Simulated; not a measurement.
# Cr2F10Ca2, PBE +U: a self-consistent calculation at fixed positions

Program: an electronic-structure code (development build), plane waves with its own PAW datasets. The cell is strained, with displaced atoms. It was generated, and needn't be a real material.

## Input

Lengths are in Å, energies in eV and positions fractional. Keys for the starting density, mixing and convergence are left out.

```yaml
crystal:
  lattice:
    - [4.418503, 3.255922, -0.084013]
    - [4.421043, -3.259457, 0.019153]
    - [3.272991, 0.106774, -6.609697]
  atoms:
    - { symbol: Cr, position: [0.991445, 0.992918, 0.999882], spin: 3.0 }
    - { symbol: Cr, position: [0.99643, 0.022877, 0.497073], spin: -3.0 }
    - { symbol: F, position: [0.743878, 0.790261, 0.117106] }
    - { symbol: F, position: [0.225725, 0.258345, 0.3882] }
    - { symbol: F, position: [0.274128, 0.200264, 0.867681] }
    - { symbol: F, position: [0.799373, 0.755712, 0.616159] }
    - { symbol: Ca, position: [0.550494, 0.443168, 0.754529] }
    - { symbol: Ca, position: [0.434803, 0.55846, 0.2387] }
    - { symbol: F, position: [0.720691, 0.318064, 0.032239] }
    - { symbol: F, position: [0.677012, 0.266055, 0.480615] }
    - { symbol: F, position: [0.264885, 0.714194, 0.960131] }
    - { symbol: F, position: [0.320373, 0.736166, 0.506184] }
    - { symbol: F, position: [0.954021, 0.067599, 0.759129] }
    - { symbol: F, position: [0.079104, 0.93637, 0.244263] }
kpoints:
  mp_grid: { grid: [4, 4, 3], shift: [0.0, 0.5, 0.5] }
magnetization:
  spin_polarized: true
scf:
  occupations: { method: fermi_dirac, width: 0.0284 }
hamiltonian:
  pseudopotentials: { kind: paw }
  xc: pbe
  hubbard:
    sites: [{ species: Cr, l: d, u_eff: 4.52 }]
    projectors: all-electron-ortho-atomic
basis:
  ecutwfc: 420
```

## Result

- Free energy: -18484.1623 eV per cell, -1320.2973 eV per atom (its zero depends on the PAW datasets)
- Energy extrapolated to zero smearing: -18484.1623 eV per cell
- Valence electrons: 118
- k-points at the start of the run: 24
- Spin: collinear
- Total spin moment of the cell: about 0.0 μB

Electrons near each atom are the smooth valence density's integral over a sphere (radii in Å: Cr 1.40, F 0.96, Ca 1.40). The spheres may overlap, only waves up to 11 Å⁻¹ are summed, and the values aren't ionic charges. The spin moments are the program's own, from other spheres that don't overlap.

| Atom | Electrons | Spin moment, μB |
|---|---|---|
| Cr 1 | 14.91 | 2.24 |
| Cr 2 | 14.31 | -2.33 |
| F 3 | 6.80 | 0.02 |
| F 4 | 6.80 | -0.01 |
| F 5 | 6.76 | 0.00 |
| F 6 | 6.76 | -0.01 |
| Ca 7 | 8.61 | 0.00 |
| Ca 8 | 8.73 | 0.00 |
| F 9 | 6.76 | 0.00 |
| F 10 | 6.75 | -0.01 |
| F 11 | 6.79 | 0.01 |
| F 12 | 6.73 | 0.01 |
| F 13 | 6.84 | 0.01 |
| F 14 | 6.79 | 0.01 |

Long-wave Fourier components of the smooth valence density, as its integral over the cell times exp(-iG·r), in electrons:

| h k l | d, Å | Re | Im |
|---|---|---|---|
| 0 0 1 | 6.583 | 0.52 | 0.15 |
| 0 1 0 | 5.061 | 18.7 | -0.64 |
| 1 0 0 | 4.986 | 14.9 | -1.35 |
| 1 0 1 | 4.743 | -4.80 | 1.58 |
| 0 1 1 | 4.648 | 6.59 | 3.66 |
| 1 1 1 | 4.360 | 1.93 | 0.02 |
| 1 1 0 | 3.946 | 46.0 | 0.04 |
| 0 1 -1 | 3.582 | -6.20 | 2.06 |
| 1 0 -1 | 3.489 | 5.38 | 0.48 |
| 1 1 2 | 3.387 | 18.5 | 1.47 |
| 0 0 2 | 3.292 | 19.2 | 1.51 |
| 1 -1 0 | 3.256 | 37.7 | -1.55 |
| 1 0 2 | 3.247 | 38.8 | 2.41 |
| 0 1 2 | 3.167 | 35.2 | 1.24 |

This state isn't known to be the ground state.
